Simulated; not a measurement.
# HoAu3B2, a composed functional +U: a self-consistent calculation at fixed positions

Program: an electronic-structure code (development build), plane waves with its own PAW datasets. The cell is a known structure type with other elements put in, at an estimated volume. It was generated, and needn't be a real material.

## Input

Lengths are in Å, energies in eV and positions fractional. Keys for the starting density, mixing and convergence are left out.

```yaml
crystal:
  lattice:
    - [5.549839, 0.0, 0.0]
    - [-2.774919, 4.806306, 0.0]
    - [0.0, 0.0, 3.343396]
  atoms:
    - { symbol: Ho, position: [0.0, 0.0, 0.0] }
    - { symbol: Au, position: [0.5, 0.0, 0.5] }
    - { symbol: Au, position: [0.5, 0.5, 0.5] }
    - { symbol: Au, position: [0.0, 0.5, 0.5] }
    - { symbol: B, position: [0.3333, 0.6667, 0.0] }
    - { symbol: B, position: [0.6666, 0.3333, 0.0] }
kpoints:
  mp_grid: { grid: [4, 4, 5], shift: [0.0, 0.0, 0.0] }
magnetization:
  spin_polarized: false
scf:
  occupations: { method: tetrahedron }
hamiltonian:
  pseudopotentials: { kind: paw }
  xc: { exchange: { rpbe: 0.41, b88: 0.59 }, correlation: pbe }
  hubbard:
    projectors: all-electron-ortho-atomic
    sites: [{ species: Ho, l: f, u_eff: 6.31 }]
basis:
  ecutwfc: 420
```

## Result

- Free energy: -51188.0506 eV per cell, -8531.3418 eV per atom (its zero depends on the PAW datasets)
- Valence electrons: 84
- k-points at the start of the run: 42 (the crystal's symmetry wasn't imposed)
- Spin: not polarised

Electrons near each atom are the smooth valence density's integral over a sphere (radii in Å: Ho 1.40, Au 1.40, B 1.15). The spheres may overlap, only waves up to 11 Å⁻¹ are summed, and the values aren't ionic charges.

| Atom | Electrons |
|---|---|
| Ho 1 | 18.88 |
| Au 2 | 18.18 |
| Au 3 | 18.18 |
| Au 4 | 18.18 |
| B 5 | 2.78 |
| B 6 | 2.78 |

Eigenvalues of the Hubbard occupation matrices (for one spin):

- Ho 1 4f: 0.00 0.25 1.00 1.00 1.00 1.00 1.00

Long-wave Fourier components of the smooth valence density, as its integral over the cell times exp(-iG·r), in electrons:

| h k l | d, Å | Re | Im |
|---|---|---|---|
| 0 1 0 | 4.806 | -0.56 | 0.00 |
| 1 0 0 | 4.806 | -0.56 | 0.00 |
| 1 -1 0 | 4.806 | -0.56 | 0.00 |
| 0 0 1 | 3.343 | -20.6 | 0.00 |
| 1 1 0 | 2.775 | 4.09 | 0.00 |
| 1 -2 0 | 2.775 | 4.09 | 0.00 |
| 2 -1 0 | 2.775 | 4.09 | 0.00 |
| 0 1 1 | 2.745 | 22.3 | 0.00 |
| 0 1 -1 | 2.745 | 22.3 | 0.00 |
| 1 0 1 | 2.745 | 22.3 | 0.00 |
| 1 0 -1 | 2.745 | 22.3 | 0.00 |
| 1 -1 1 | 2.745 | 22.3 | 0.00 |
| 1 -1 -1 | 2.745 | 22.3 | 0.00 |
| 0 2 0 | 2.403 | 38.1 | 0.00 |

This state isn't known to be the ground state.
